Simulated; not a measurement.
# Cu6H6, r2SCAN: a self-consistent calculation at fixed positions

Program: an electronic-structure code (development build), plane waves with its own PAW datasets. The cell is a slab in vacuum. It was generated, and needn't be a real material.

## Input

Lengths are in Å, energies in eV and positions fractional. Keys for the starting density, mixing and convergence are left out.

```yaml
crystal:
  lattice:
    - [2.893059, 0.0, 0.0]
    - [-0.053531, 4.733308, 0.0]
    - [0.0, 0.0, 16.596142]
  atoms:
    - { symbol: Cu, position: [0.217799, 0.969819, 0.127519] }
    - { symbol: Cu, position: [0.784616, 0.994343, 0.274622] }
    - { symbol: Cu, position: [0.222519, 0.963377, 0.438305] }
    - { symbol: Cu, position: [0.2849, 0.473299, 0.026128] }
    - { symbol: Cu, position: [0.715982, 0.482588, 0.17483] }
    - { symbol: Cu, position: [0.280063, 0.437646, 0.335372] }
    - { symbol: H, position: [0.264357, 0.37371, 0.127817] }
    - { symbol: H, position: [0.757594, 0.362886, 0.274583] }
    - { symbol: H, position: [0.306076, 0.362679, 0.436447] }
    - { symbol: H, position: [0.265918, 0.866952, 0.022182] }
    - { symbol: H, position: [0.720159, 0.844435, 0.19104] }
    - { symbol: H, position: [0.224543, 0.818558, 0.321718] }
kpoints:
  mp_grid: { grid: [6, 4, 1], shift: [0.0, 0.5, 0.0] }
magnetization:
  spin_polarized: false
scf:
  occupations: { method: fermi_dirac, width: 0.0738 }
  lower_state_search: "off"
hamiltonian:
  pseudopotentials: { kind: paw }
  xc: r2scan
basis:
  ecutwfc: 500
```

## Result

- Free energy: -39877.1990 eV per cell, -3323.0999 eV per atom (its zero depends on the PAW datasets)
- Energy extrapolated to zero smearing: -39877.1854 eV per cell
- Valence electrons: 120
- k-points at the start of the run: 12
- Spin: not polarised

Electrons near each atom are the smooth valence density's integral over a sphere (radii in Å: Cu 1.40, H 0.66). The spheres may overlap, only waves up to 11 Å⁻¹ are summed, and the values aren't ionic charges.

| Atom | Electrons |
|---|---|
| Cu 1 | 18.38 |
| Cu 2 | 18.70 |
| Cu 3 | 18.06 |
| Cu 4 | 18.18 |
| Cu 5 | 18.65 |
| Cu 6 | 18.55 |
| H 7 | 0.72 |
| H 8 | 0.72 |
| H 9 | 0.61 |
| H 10 | 0.61 |
| H 11 | 0.74 |
| H 12 | 0.66 |

Long-wave Fourier components of the smooth valence density, as the integral over the cell of the density times exp(-iG·r), in electrons:

| h k l | d, Å | Re | Im |
|---|---|---|---|
| 0 0 1 | 16.596 | 10.8 | -79.2 |
| 0 0 2 | 8.298 | -7.68 | -4.67 |
| 0 0 3 | 5.532 | 3.88 | -18.8 |
| 0 1 0 | 4.733 | 0.59 | -3.26 |
| 0 1 1 | 4.552 | -24.4 | -4.02 |
| 0 1 -1 | 4.552 | -18.0 | 2.61 |
| 0 0 4 | 4.149 | -3.37 | -0.32 |
| 0 1 2 | 4.112 | 0.49 | 8.27 |
| 0 1 -2 | 4.112 | -6.63 | -1.76 |
| 0 1 3 | 3.596 | -19.3 | -13.1 |
| 0 1 -3 | 3.596 | -25.1 | -4.41 |
| 0 0 5 | 3.319 | -0.58 | -0.81 |
| 0 1 4 | 3.120 | -8.55 | 12.7 |
| 0 1 -4 | 3.120 | 6.18 | -13.1 |

This state isn't known to be the ground state.
